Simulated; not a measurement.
# CuO2Sr2Cl2, a composed functional: a self-consistent calculation at fixed positions

Program: an electronic-structure code (development build), plane waves with its own PAW datasets. The cell is a known structure type with other elements put in, at an estimated volume. It was generated, and needn't be a real material.

## Input

Lengths are in Å, energies in eV and positions fractional. Keys for the starting density, mixing and convergence are left out.

```yaml
crystal:
  lattice:
    - [0.0, 4.004318, 0.0]
    - [4.004318, 0.0, 0.0]
    - [2.002159, 2.002159, -7.755389]
  atoms:
    - { symbol: Cu, position: [0.0, 0.0, 0.0] }
    - { symbol: O, position: [0.5, 0.0, 0.0] }
    - { symbol: O, position: [0.0, 0.5, 0.0] }
    - { symbol: Sr, position: [0.3957, 0.3957, 0.2086] }
    - { symbol: Sr, position: [0.6043, 0.6043, 0.7914] }
    - { symbol: Cl, position: [0.1826, 0.1826, 0.6348] }
    - { symbol: Cl, position: [0.8174, 0.8174, 0.3652] }
kpoints:
  mp_grid: { grid: [5, 5, 3], shift: [0.0, 0.0, 0.5] }
magnetization:
  spin_polarized: false
scf:
  occupations: { method: fermi_dirac }
  lower_state_search: "off"
hamiltonian:
  pseudopotentials: { kind: paw }
  xc: { exchange: { pbe: 0.11, rpbe: 0.89 }, correlation: lda }
total_charge: -1
basis:
  ecutwfc: 420
```

## Result

- Free energy: -17202.9706 eV per cell, -2457.5672 eV per atom (its zero depends on the PAW datasets)
- Energy extrapolated to zero smearing: -17202.9480 eV per cell
- Valence electrons: 66
- k-points at the start of the run: 24
- Spin: not polarised

Electrons near each atom are the smooth valence density's integral over a sphere (radii in Å: Cu 1.40, O 0.95, Sr 1.40, Cl 1.28). The spheres may overlap, only waves up to 11 Å⁻¹ are summed, and the values aren't ionic charges.

| Atom | Electrons |
|---|---|
| Cu 1 | 19.16 |
| O 2 | 5.77 |
| O 3 | 5.77 |
| Sr 4 | 8.15 |
| Sr 5 | 8.15 |
| Cl 6 | 6.37 |
| Cl 7 | 6.37 |

Long-wave Fourier components of the smooth valence density, as its integral over the cell times exp(-iG·r), in electrons:

| h k l | d, Å | Re | Im |
|---|---|---|---|
| 0 0 1 | 7.755 | 26.0 | 0.00 |
| 0 0 2 | 3.878 | 15.0 | 0.00 |
| 0 1 0 | 3.877 | 10.4 | 0.00 |
| 0 1 1 | 3.877 | 10.4 | 0.00 |
| 1 0 0 | 3.877 | 10.4 | 0.00 |
| 1 0 1 | 3.877 | 10.4 | 0.00 |
| 0 1 2 | 3.166 | 11.4 | 0.00 |
| 0 1 -1 | 3.166 | 11.4 | 0.00 |
| 1 0 2 | 3.166 | 11.4 | 0.00 |
| 1 0 -1 | 3.166 | 11.4 | 0.00 |
| 1 1 1 | 2.832 | 20.7 | 0.00 |
| 1 -1 0 | 2.832 | 20.7 | 0.00 |
| 1 1 0 | 2.660 | 3.46 | 0.00 |
| 1 1 2 | 2.660 | 3.46 | 0.00 |

This state isn't known to be the ground state.
